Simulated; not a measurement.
# Rh2O, PBE with spin-orbit coupling: a self-consistent calculation at fixed positions

Program: an electronic-structure code (development build), plane waves with its own PAW datasets. The cell is a known structure type with other elements put in, at an estimated volume. It was generated, and needn't be a real material.

## Input

Lengths are in Å, energies in eV and positions fractional. Keys for the starting density, mixing and convergence are left out.

```yaml
crystal:
  lattice:
    - [0.0, 2.36973855, 2.36973855]
    - [2.36973855, 0.0, 2.36973855]
    - [2.36973855, 2.36973855, 0.0]
  atoms:
    - { symbol: Rh, position: [0.25, 0.25, 0.25], spin: 1, spin_axis: [0.70711, 0.70711, 0.0] }
    - { symbol: Rh, position: [0.75, 0.75, 0.75], spin: 1, spin_axis: [0.70711, 0.70711, 0.0] }
    - { symbol: O, position: [0.0, 0.0, 0.0] }
kpoints:
  mp_grid: { grid: [7, 7, 7], shift: [0.0, 0.0, 0.0] }
magnetization:
  noncollinear: true
  spin_orbit: true
scf:
  occupations: { method: methfessel_paxton, width: 0.0955 }
hamiltonian:
  pseudopotentials: { kind: paw_fr }
  xc: pbe
basis:
  ecutwfc: 420
```

## Result

- Free energy: -13367.7195 eV per cell, -4455.9065 eV per atom (its zero depends on the PAW datasets)
- Energy extrapolated to zero smearing: -13367.7197 eV per cell
- Valence electrons: 40
- k-points at the start of the run: 64
- Spin: spinor wavefunctions, with every site's spin moment under 0.01 μB

Electrons near each atom are the smooth valence density's integral over a sphere (radii in Å: Rh 1.40, O 0.95). The spheres may overlap, only waves up to 11 Å⁻¹ are summed, and the values aren't ionic charges.

| Atom | Electrons |
|---|---|
| Rh 1 | 17.63 |
| Rh 2 | 17.63 |
| O 3 | 5.97 |

Long-wave Fourier components of the smooth valence density, as its integral over the cell times exp(-iG·r), in electrons:

| h k l | d, Å | Re | Im |
|---|---|---|---|
| 0 0 1 | 2.736 | 4.00 | 0.00 |
| 0 1 0 | 2.736 | 4.00 | 0.00 |
| 1 0 0 | 2.736 | 4.00 | 0.00 |
| 1 1 1 | 2.736 | 4.00 | 0.00 |
| 0 1 1 | 2.370 | -13.3 | 0.00 |
| 1 0 1 | 2.370 | -13.3 | 0.00 |
| 1 1 0 | 2.370 | -13.3 | 0.00 |
| 0 1 -1 | 1.676 | 12.1 | 0.00 |
| 1 0 -1 | 1.676 | 12.1 | 0.00 |
| 1 1 2 | 1.676 | 12.1 | 0.00 |
| 1 -1 0 | 1.676 | 12.1 | 0.00 |
| 1 2 1 | 1.676 | 12.1 | 0.00 |
| 2 1 1 | 1.676 | 12.1 | 0.00 |
| 0 1 2 | 1.429 | 1.65 | 0.00 |

This state isn't known to be the ground state.
